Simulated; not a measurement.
# AlOC3, CAM-B3LYP: a self-consistent calculation at fixed positions

Program: an electronic-structure code (development build), plane waves with its own PAW datasets. The system is an isolated atom, molecule or cluster in a periodic box.

## Input

Lengths are in Å, energies in eV and positions fractional. Keys for the starting density, mixing and convergence are left out.

```yaml
crystal:
  lattice:
    - [11.990799, 0.0, 0.0]
    - [0.0, 11.990799, 0.0]
    - [0.0, 0.0, 11.990799]
  atoms:
    - { symbol: Al, position: [0.5, 0.5, 0.5] }
    - { symbol: O, position: [0.5, 0.5, 0.651528527] }
    - { symbol: C, position: [0.5, 0.344986495, 0.44042871] }
    - { symbol: C, position: [0.365754071, 0.577506753, 0.44042871] }
    - { symbol: C, position: [0.634245929, 0.577506753, 0.44042871] }
kpoints:
  mp_grid: { grid: [1, 1, 1], shift: [0, 0, 0] }
magnetization:
  spin_polarized: true
scf:
  occupations: { method: fermi_dirac }
hamiltonian:
  pseudopotentials: { kind: paw }
  xc: cam_b3lyp
basis:
  ecutwfc: 420
```

## Result

- Free energy: -1843.3567 eV per cell, -368.6713 eV per atom (its zero depends on the PAW datasets)
- Energy extrapolated to zero smearing: -1843.3567 eV per cell
- Valence electrons: 21
- k-points at the start of the run: 1
- Spin: collinear
- Total spin moment of the cell: about -3.0 μB

Electrons near each atom are the smooth valence density's integral over a sphere (radii in Å: Al 1.40, O 0.95, C 1.06). The spheres may overlap, only waves up to 11 Å⁻¹ are summed, and the values aren't ionic charges. The spin moments are the program's own, from other spheres that don't overlap.

| Atom | Electrons | Spin moment, μB |
|---|---|---|
| Al 1 | 2.93 | -0.01 |
| O 2 | 5.39 | -0.79 |
| C 3 | 3.17 | 1.44 |
| C 4 | 3.10 | -1.32 |
| C 5 | 3.10 | -1.32 |

Long-wave Fourier components of the smooth valence density, as its integral over the cell times exp(-iG·r), in electrons:

| h k l | d, Å | Re | Im |
|---|---|---|---|
| 0 0 1 | 11.991 | -16.7 | 0.74 |
| 0 1 0 | 11.991 | -17.5 | 0.27 |
| 1 0 0 | 11.991 | -17.6 | 0.00 |
| 0 1 1 | 8.479 | 13.7 | -1.97 |
| 0 1 -1 | 8.479 | 13.5 | 1.46 |
| 1 0 1 | 8.479 | 13.7 | -1.68 |
| 1 0 -1 | 8.479 | 13.7 | 1.68 |
| 1 1 0 | 8.479 | 14.6 | 0.88 |
| 1 -1 0 | 8.479 | 14.6 | -0.88 |
| 1 1 1 | 6.923 | -10.8 | 1.71 |
| 1 1 -1 | 6.923 | -11.4 | -3.26 |
| 1 -1 1 | 6.923 | -11.4 | 3.26 |
| 1 -1 -1 | 6.923 | -10.8 | -1.71 |
| 0 0 2 | 5.995 | 7.28 | 1.67 |

This state isn't known to be the ground state.
